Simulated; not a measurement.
# ZnAsO6Sr2, PBE: a self-consistent calculation at fixed positions

Program: an electronic-structure code (development build), plane waves with its own PAW datasets. The cell is a known structure type with other elements put in, at an estimated volume. It was generated, and needn't be a real material.

## Input

Lengths are in Å, energies in eV and positions fractional. Keys for the starting density, mixing and convergence are left out.

```yaml
crystal:
  lattice:
    - [0.0, 4.060649, 4.060649]
    - [4.060649, 0.0, 4.060649]
    - [4.060649, 4.060649, 0.0]
  atoms:
    - { symbol: Zn, position: [0.5, 0.5, 0.5] }
    - { symbol: As, position: [0.0, 0.0, 0.0] }
    - { symbol: O, position: [0.725, 0.275, 0.275] }
    - { symbol: O, position: [0.275, 0.725, 0.275] }
    - { symbol: O, position: [0.275, 0.725, 0.725] }
    - { symbol: O, position: [0.725, 0.275, 0.725] }
    - { symbol: O, position: [0.275, 0.275, 0.725] }
    - { symbol: O, position: [0.725, 0.725, 0.275] }
    - { symbol: Sr, position: [0.25, 0.25, 0.25] }
    - { symbol: Sr, position: [0.75, 0.75, 0.75] }
kpoints:
  mp_grid: { grid: [4, 4, 4], shift: [0.0, 0.0, 0.0] }
magnetization:
  spin_polarized: false
scf:
  occupations: { method: fermi_dirac }
  lower_state_search: "off"
hamiltonian:
  pseudopotentials: { kind: paw }
  xc: pbe
basis:
  ecutwfc: 420
```

## Result

- Free energy: -18666.6894 eV per cell, -1866.6689 eV per atom (its zero depends on the PAW datasets)
- Energy extrapolated to zero smearing: -18666.5829 eV per cell
- Valence electrons: 83
- k-points at the start of the run: 8
- Spin: not polarised

Electrons near each atom are the smooth valence density's integral over a sphere (radii in Å: Zn 1.40, As 1.40, O 0.95, Sr 1.40). The spheres may overlap, only waves up to 11 Å⁻¹ are summed, and the values aren't ionic charges.

| Atom | Electrons |
|---|---|
| Zn 1 | 13.64 |
| As 2 | 13.66 |
| O 3 | 5.58 |
| O 4 | 5.58 |
| O 5 | 5.58 |
| O 6 | 5.58 |
| O 7 | 5.58 |
| O 8 | 5.58 |
| Sr 9 | 7.99 |
| Sr 10 | 7.99 |

Long-wave Fourier components of the smooth valence density, as its integral over the cell times exp(-iG·r), in electrons:

| h k l | d, Å | Re | Im |
|---|---|---|---|
| 0 0 1 | 4.689 | -2.85 | 0.00 |
| 0 1 0 | 4.689 | -2.85 | 0.00 |
| 1 0 0 | 4.689 | -2.85 | 0.00 |
| 1 1 1 | 4.689 | -2.85 | 0.00 |
| 0 1 1 | 4.061 | 19.4 | 0.00 |
| 1 0 1 | 4.061 | 19.4 | 0.00 |
| 1 1 0 | 4.061 | 19.4 | 0.00 |
| 1 2 1 | 2.871 | 18.5 | 0.00 |
| 2 1 1 | 2.871 | 18.5 | 0.00 |
| 0 1 -1 | 2.871 | 18.5 | 0.00 |
| 1 0 -1 | 2.871 | 18.5 | 0.00 |
| 1 1 2 | 2.871 | 18.5 | 0.00 |
| 1 -1 0 | 2.871 | 18.5 | 0.00 |
| 0 1 2 | 2.449 | 2.31 | 0.00 |

This state isn't known to be the ground state.
